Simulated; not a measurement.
# P2Fe2Se6, PBE: a self-consistent calculation at fixed positions

Program: an electronic-structure code (development build), plane waves with its own PAW datasets. The cell is a known structure type with other elements put in, at an estimated volume. It was generated, and needn't be a real material.

## Input

Lengths are in Å, energies in eV and positions fractional. Keys for the starting density, mixing and convergence are left out.

```yaml
crystal:
  lattice:
    - [6.191449, 0.0, 0.0]
    - [3.095725, -5.363001, 0.0]
    - [2.089411, 0.0, -6.749817]
  atoms:
    - { symbol: P, position: [0.0571, 0.0, 0.8292] }
    - { symbol: P, position: [0.9429, 0.0, 0.1708] }
    - { symbol: Fe, position: [0.3328, 0.3344, 0.0] }
    - { symbol: Fe, position: [0.6672, 0.6656, 0.0] }
    - { symbol: Se, position: [0.7508, 0.0, 0.7526] }
    - { symbol: Se, position: [0.2492, 0.0, 0.2474] }
    - { symbol: Se, position: [0.414, 0.6682, 0.7521] }
    - { symbol: Se, position: [0.9178, 0.6682, 0.2479] }
    - { symbol: Se, position: [0.586, 0.3318, 0.2479] }
    - { symbol: Se, position: [0.0822, 0.3318, 0.7521] }
kpoints:
  mp_grid: { grid: [4, 4, 3], shift: [0.0, 0.0, 0.5] }
magnetization:
  spin_polarized: false
scf:
  occupations: { method: fermi_dirac, width: 0.0651 }
  lower_state_search: "off"
hamiltonian:
  pseudopotentials: { kind: paw }
  xc: pbe
basis:
  ecutwfc: 420
```

## Result

- Free energy: -43285.6996 eV per cell, -4328.5700 eV per atom (its zero depends on the PAW datasets)
- Energy extrapolated to zero smearing: -43285.6273 eV per cell
- Valence electrons: 138
- k-points at the start of the run: 17
- Spin: not polarised

Electrons near each atom are the smooth valence density's integral over a sphere (radii in Å: P 1.39, Fe 1.40, Se 1.40). The spheres may overlap, only waves up to 11 Å⁻¹ are summed, and the values aren't ionic charges.

| Atom | Electrons |
|---|---|
| P 1 | 5.39 |
| P 2 | 5.39 |
| Fe 3 | 15.30 |
| Fe 4 | 15.30 |
| Se 5 | 15.12 |
| Se 6 | 15.12 |
| Se 7 | 15.12 |
| Se 8 | 15.12 |
| Se 9 | 15.12 |
| Se 10 | 15.12 |

Long-wave Fourier components of the smooth valence density, as the integral over the cell of the density times exp(-iG·r), in electrons:

| h k l | d, Å | Re | Im |
|---|---|---|---|
| 0 0 1 | 6.750 | 34.7 | 0.00 |
| 0 1 0 | 5.363 | -6.90 | 0.00 |
| 1 0 0 | 5.179 | -7.13 | 0.00 |
| 1 1 0 | 5.179 | -7.13 | 0.00 |
| 1 0 1 | 4.745 | -8.62 | 0.00 |
| 1 1 1 | 4.745 | -8.62 | 0.00 |
| 0 1 1 | 4.199 | -10.6 | 0.00 |
| 0 1 -1 | 4.199 | -10.6 | 0.00 |
| 1 0 -1 | 3.675 | -12.0 | 0.00 |
| 1 1 -1 | 3.675 | -12.0 | 0.00 |
| 0 0 2 | 3.375 | -47.5 | 0.00 |
| 1 0 2 | 3.237 | -13.2 | 0.00 |
| 1 1 2 | 3.237 | -13.2 | 0.00 |
| 2 1 1 | 3.062 | 26.4 | 0.00 |

This state isn't known to be the ground state. Spin polarisation was switched off, and a magnetic state may lie much lower.
